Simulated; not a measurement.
# Li2Yb2Be4, PBE +U: a self-consistent calculation at fixed positions

Program: an electronic-structure code (development build), plane waves with its own PAW datasets. The cell is a known structure type with other elements put in, at an estimated volume. It was generated, and needn't be a real material.

## Input

Lengths are in Å, energies in eV and positions fractional. Keys for the starting density, mixing and convergence are left out.

```yaml
crystal:
  lattice:
    - [0.0, 5.7682519, 0.0]
    - [-1.665152, 0.96137802, 5.68404137]
    - [1.665152, 0.96137802, 5.68404137]
  atoms:
    - { symbol: Li, position: [0.0, 0.0, 0.0] }
    - { symbol: Li, position: [0.5, 0.5, 0.5] }
    - { symbol: Yb, position: [0.25, 0.25, 0.25] }
    - { symbol: Yb, position: [0.75, 0.75, 0.75] }
    - { symbol: Be, position: [0.37881, 0.86357, 0.86357] }
    - { symbol: Be, position: [0.87881, 0.36357, 0.36357] }
    - { symbol: Be, position: [0.12119, 0.63643, 0.63643] }
    - { symbol: Be, position: [0.62119, 0.13643, 0.13643] }
kpoints:
  mp_grid: { grid: [3, 6, 6], shift: [0.0, 0.5, 0.5] }
magnetization:
  spin_polarized: true
scf:
  occupations: { method: fermi_dirac }
hamiltonian:
  pseudopotentials: { kind: paw }
  xc: pbe
  hubbard:
    projectors: all-electron-ortho-atomic
    sites: [{ species: Yb, l: f, u_eff: 4.97 }]
basis:
  ecutwfc: 420
```

## Result

- Free energy: -28358.4174 eV per cell, -3544.8022 eV per atom (its zero depends on the PAW datasets)
- Energy extrapolated to zero smearing: -28358.3504 eV per cell
- Valence electrons: 62
- k-points at the start of the run: 33
- Spin: collinear, with every site's spin moment under 0.01 μB

Electrons near each atom are the smooth valence density's integral over a sphere (radii in Å: Li 1.40, Yb 1.40, Be 1.31). The spheres may overlap, only waves up to 11 Å⁻¹ are summed, and the values aren't ionic charges.

| Atom | Electrons |
|---|---|
| Li 1 | 2.94 |
| Li 2 | 2.94 |
| Yb 3 | 22.75 |
| Yb 4 | 22.75 |
| Be 5 | 1.99 |
| Be 6 | 1.99 |
| Be 7 | 1.99 |
| Be 8 | 1.99 |

Long-wave Fourier components of the smooth valence density, as its integral over the cell times exp(-iG·r), in electrons:

| h k l | d, Å | Re | Im |
|---|---|---|---|
| 0 1 1 | 5.684 | -38.3 | 0.00 |
| 1 0 1 | 2.844 | -27.9 | 0.00 |
| 1 1 0 | 2.844 | -27.9 | 0.00 |
| 2 0 0 | 2.844 | -27.9 | 0.00 |
| 0 2 2 | 2.842 | 34.0 | 0.00 |
| 1 -1 0 | 2.732 | 33.0 | 0.00 |
| 1 0 -1 | 2.732 | 33.0 | 0.00 |
| 2 1 1 | 2.732 | 33.0 | 0.00 |
| 1 2 1 | 2.389 | 32.0 | 0.00 |
| 1 1 2 | 2.389 | 32.0 | 0.00 |
| 2 -1 -1 | 2.389 | 32.1 | 0.00 |
| 2 2 2 | 2.202 | -22.8 | 0.00 |
| 1 -2 -1 | 2.202 | -22.8 | 0.00 |
| 1 -1 -2 | 2.202 | -22.8 | 0.00 |

This state isn't known to be the ground state.
